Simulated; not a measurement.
# Ir2LiO6Ag3, PBE with spin-orbit coupling: a self-consistent calculation at fixed positions

Program: an electronic-structure code (development build), plane waves with its own PAW datasets. The cell is strained, with displaced atoms. It was generated, and needn't be a real material.

## Input

Lengths are in Å, energies in eV and positions fractional. Keys for the starting density, mixing and convergence are left out.

```yaml
crystal:
  lattice:
    - [2.604202, 4.495401, 0.01399]
    - [2.633552, -4.512359, 0.034053]
    - [1.72611, 0.00793, -6.139084]
  atoms:
    - { symbol: Ir, position: [0.31491, 0.698568, 0.013027] }
    - { symbol: Ir, position: [0.657575, 0.298754, 0.998968] }
    - { symbol: Li, position: [0.974511, 0.995228, 0.98489] }
    - { symbol: O, position: [0.429558, 0.364079, 0.814672] }
    - { symbol: O, position: [0.588554, 0.594866, 0.197156] }
    - { symbol: O, position: [0.712012, 0.067299, 0.841458] }
    - { symbol: O, position: [0.937797, 0.285177, 0.149115] }
    - { symbol: O, position: [0.230001, 0.90864, 0.162938] }
    - { symbol: O, position: [0.070324, 0.774935, 0.826535] }
    - { symbol: Ag, position: [0.844622, 0.17824, 0.505829] }
    - { symbol: Ag, position: [0.207622, 0.861227, 0.483112] }
    - { symbol: Ag, position: [0.489188, 0.433679, 0.477102] }
kpoints:
  mp_grid: { grid: [4, 4, 3], shift: [0.5, 0.0, 0.0] }
magnetization:
  noncollinear: true
  spin_orbit: true
scf:
  occupations: { method: fermi_dirac }
hamiltonian:
  pseudopotentials: { kind: paw_fr }
  xc: pbe
basis:
  ecutwfc: 420
```

## Result

- Free energy: -50310.6569 eV per cell, -4192.5547 eV per atom (its zero depends on the PAW datasets)
- Energy extrapolated to zero smearing: -50310.5622 eV per cell
- Valence electrons: 130
- k-points at the start of the run: 24
- Spin: spinor wavefunctions, with every site's spin moment under 0.01 μB

Electrons near each atom are the smooth valence density's integral over a sphere (radii in Å: Ir 1.40, Li 1.40, O 0.95, Ag 1.40). The spheres may overlap, only waves up to 11 Å⁻¹ are summed, and the values aren't ionic charges.

| Atom | Electrons |
|---|---|
| Ir 1 | 16.76 |
| Ir 2 | 16.90 |
| Li 3 | 4.16 |
| O 4 | 5.69 |
| O 5 | 5.76 |
| O 6 | 5.90 |
| O 7 | 5.77 |
| O 8 | 5.91 |
| O 9 | 5.64 |
| Ag 10 | 18.11 |
| Ag 11 | 18.24 |
| Ag 12 | 18.71 |

Long-wave Fourier components of the smooth valence density, as its integral over the cell times exp(-iG·r), in electrons:

| h k l | d, Å | Re | Im |
|---|---|---|---|
| 0 0 1 | 6.155 | -3.09 | -4.21 |
| 1 -1 0 | 4.504 | -17.4 | -8.99 |
| 0 1 0 | 4.422 | -2.06 | -8.61 |
| 1 0 0 | 4.394 | -12.7 | -3.66 |
| 0 1 1 | 4.054 | -2.47 | 11.6 |
| 1 0 1 | 4.043 | -9.02 | 3.75 |
| 1 -1 1 | 3.642 | -12.5 | 1.83 |
| 1 -1 -1 | 3.627 | -13.9 | 3.08 |
| 0 1 -1 | 3.258 | -8.51 | 2.39 |
| 1 0 -1 | 3.241 | -1.39 | 1.31 |
| 0 0 2 | 3.077 | 45.1 | 4.30 |
| 0 1 2 | 2.847 | 0.07 | -6.95 |
| 1 0 2 | 2.847 | -6.15 | -7.23 |
| 1 -2 0 | 2.590 | -31.3 | 5.86 |

This state isn't known to be the ground state.
